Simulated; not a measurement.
# Pb2Sb2O4Cl2, a composed functional: a self-consistent calculation at fixed positions

Program: an electronic-structure code (development build), plane waves with its own PAW datasets. The cell is a slab in vacuum. It was generated, and needn't be a real material.

## Input

Lengths are in Å, energies in eV and positions fractional. Keys for the starting density, mixing and convergence are left out.

```yaml
crystal:
  lattice:
    - [7.711821, 0.0, 0.0]
    - [1.821887, -6.338088, 0.0]
    - [0.0, 0.0, 19.96184913]
  atoms:
    - { symbol: Pb, position: [0.783949, 0.294042, 0.42581226] }
    - { symbol: Pb, position: [0.660043, 0.917652, 0.57418775] }
    - { symbol: Sb, position: [0.139216, 0.977048, 0.55182082] }
    - { symbol: Sb, position: [0.334989, 0.181072, 0.43674109] }
    - { symbol: O, position: [0.32719, 0.108001, 0.54963226] }
    - { symbol: O, position: [0.886228, 0.079432, 0.54719997] }
    - { symbol: O, position: [0.137585, 0.037446, 0.46301053] }
    - { symbol: O, position: [0.586641, 0.040405, 0.45210182] }
    - { symbol: Cl, position: [0.98914, 0.603337, 0.51185429] }
    - { symbol: Cl, position: [0.469181, 0.590703, 0.50296029] }
kpoints:
  mp_grid: { grid: [3, 3, 1], shift: [0.0, 0.0, 0.0] }
magnetization:
  spin_polarized: false
scf:
  occupations: { method: fermi_dirac }
  lower_state_search: "off"
hamiltonian:
  pseudopotentials: { kind: paw }
  xc:
    exchange: { pbe: { weight: 1.0, kappa: 1.273, mu: 0.1176 } }
    correlation: { pbe: { weight: 1.0, beta: 0.0728 } }
efield:
  axis: 3
  dipole_correction: true
basis:
  ecutwfc: 420
```

## Result

- Free energy: -40587.2800 eV per cell, -4058.7280 eV per atom (its zero depends on the PAW datasets)
- Energy extrapolated to zero smearing: -40587.2792 eV per cell
- Valence electrons: 96
- k-points at the start of the run: 5
- Spin: not polarised

Electrons near each atom are the smooth valence density's integral over a sphere (radii in Å: Pb 1.40, Sb 1.40, O 0.95, Cl 1.28). The spheres may overlap, only waves up to 11 Å⁻¹ are summed, and the values aren't ionic charges.

| Atom | Electrons |
|---|---|
| Pb 1 | 11.68 |
| Pb 2 | 11.75 |
| Sb 3 | 14.03 |
| Sb 4 | 13.17 |
| O 5 | 5.67 |
| O 6 | 5.65 |
| O 7 | 5.78 |
| O 8 | 5.58 |
| Cl 9 | 6.12 |
| Cl 10 | 6.11 |

Long-wave Fourier components of the smooth valence density, as its integral over the cell times exp(-iG·r), in electrons:

| h k l | d, Å | Re | Im |
|---|---|---|---|
| 0 0 1 | 19.962 | -89.0 | 0.16 |
| 0 0 2 | 9.981 | 69.7 | -0.59 |
| 1 0 0 | 7.412 | -1.51 | -3.14 |
| 1 0 1 | 6.948 | 0.90 | 6.64 |
| 1 0 -1 | 6.948 | 1.02 | 1.25 |
| 0 0 3 | 6.654 | -43.5 | 1.39 |
| 0 1 0 | 6.338 | 35.4 | -17.2 |
| 0 1 1 | 6.041 | -44.1 | 22.5 |
| 0 1 -1 | 6.041 | -20.9 | 8.04 |
| 1 0 2 | 5.950 | 0.52 | -11.2 |
| 1 0 -2 | 5.950 | 0.45 | -0.67 |
| 1 1 0 | 5.649 | -3.55 | -7.82 |
| 1 1 1 | 5.436 | 1.60 | 6.71 |
| 1 1 -1 | 5.436 | 4.25 | 8.13 |

This state isn't known to be the ground state.
